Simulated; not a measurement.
# Rb2Pa2F12, PBE: a self-consistent calculation at fixed positions

Program: an electronic-structure code (development build), plane waves with its own PAW datasets. The cell is strained, with displaced atoms. It was generated, and needn't be a real material.

## Input

Lengths are in Å, energies in eV and positions fractional. Keys for the starting density, mixing and convergence are left out.

```yaml
crystal:
  lattice:
    - [4.092857, 6.122429, -0.004606]
    - [4.08862, -6.119593, 0.002429]
    - [0.001585, 0.003429, -5.965637]
  atoms:
    - { symbol: Rb, position: [0.257732, 0.784891, 0.545287] }
    - { symbol: Rb, position: [0.728643, 0.240663, 0.441397] }
    - { symbol: Pa, position: [0.523681, 0.980537, 0.022058] }
    - { symbol: Pa, position: [0.015208, 0.470654, 0.964576] }
    - { symbol: F, position: [0.425591, 0.553744, 0.822518] }
    - { symbol: F, position: [0.085663, 0.914563, 0.853302] }
    - { symbol: F, position: [0.560538, 0.43485, 0.103747] }
    - { symbol: F, position: [0.91467, 0.093687, 0.161503] }
    - { symbol: F, position: [0.706234, 0.936106, 0.776495] }
    - { symbol: F, position: [0.820086, 0.570624, 0.714453] }
    - { symbol: F, position: [0.900798, 0.659945, 0.238029] }
    - { symbol: F, position: [0.609811, 0.835253, 0.246] }
    - { symbol: F, position: [0.298451, 0.09471, 0.285505] }
    - { symbol: F, position: [0.205027, 0.428605, 0.261552] }
    - { symbol: F, position: [0.073637, 0.28322, 0.740446] }
    - { symbol: F, position: [0.39993, 0.170671, 0.73862] }
kpoints:
  mp_grid: { grid: [3, 3, 3], shift: [0.0, 0.0, 0.5] }
magnetization:
  spin_polarized: false
scf:
  occupations: { method: fermi_dirac }
  lower_state_search: "off"
hamiltonian:
  pseudopotentials: { kind: paw }
  xc: pbe
basis:
  ecutwfc: 420
```

## Result

- Free energy: -43534.8934 eV per cell, -2720.9308 eV per atom (its zero depends on the PAW datasets)
- Energy extrapolated to zero smearing: -43534.7626 eV per cell
- Valence electrons: 128
- k-points at the start of the run: 14
- Spin: not polarised

Electrons near each atom are the smooth valence density's integral over a sphere (radii in Å: Rb 1.40, Pa 1.40, F 0.96). The spheres may overlap, only waves up to 11 Å⁻¹ are summed, and the values aren't ionic charges.

| Atom | Electrons |
|---|---|
| Rb 1 | 7.50 |
| Rb 2 | 7.50 |
| Pa 3 | 9.73 |
| Pa 4 | 9.48 |
| F 5 | 6.51 |
| F 6 | 6.53 |
| F 7 | 6.47 |
| F 8 | 6.57 |
| F 9 | 6.66 |
| F 10 | 6.58 |
| F 11 | 6.56 |
| F 12 | 6.72 |
| F 13 | 6.55 |
| F 14 | 6.58 |
| F 15 | 6.65 |
| F 16 | 6.55 |

Long-wave Fourier components of the smooth valence density, as the integral over the cell of the density times exp(-iG·r), in electrons:

| h k l | d, Å | Re | Im |
|---|---|---|---|
| 1 0 0 | 6.804 | -0.18 | 0.72 |
| 0 1 0 | 6.800 | 2.25 | -3.80 |
| 1 -1 0 | 6.121 | -8.47 | 3.12 |
| 0 0 1 | 5.966 | 18.3 | 1.68 |
| 1 0 1 | 4.488 | 3.94 | 5.65 |
| 0 1 -1 | 4.485 | 0.04 | 2.46 |
| 0 1 1 | 4.484 | -2.71 | -1.18 |
| 1 0 -1 | 4.483 | -4.50 | 1.08 |
| 1 -1 1 | 4.275 | 8.34 | 6.68 |
| 1 -1 -1 | 4.270 | 2.74 | 6.10 |
| 1 1 0 | 4.091 | -16.8 | -0.42 |
| 2 -1 0 | 3.653 | -5.93 | -2.84 |
| 1 -2 0 | 3.651 | -6.38 | 4.28 |
| 2 0 0 | 3.402 | 4.80 | -0.36 |

This state isn't known to be the ground state.
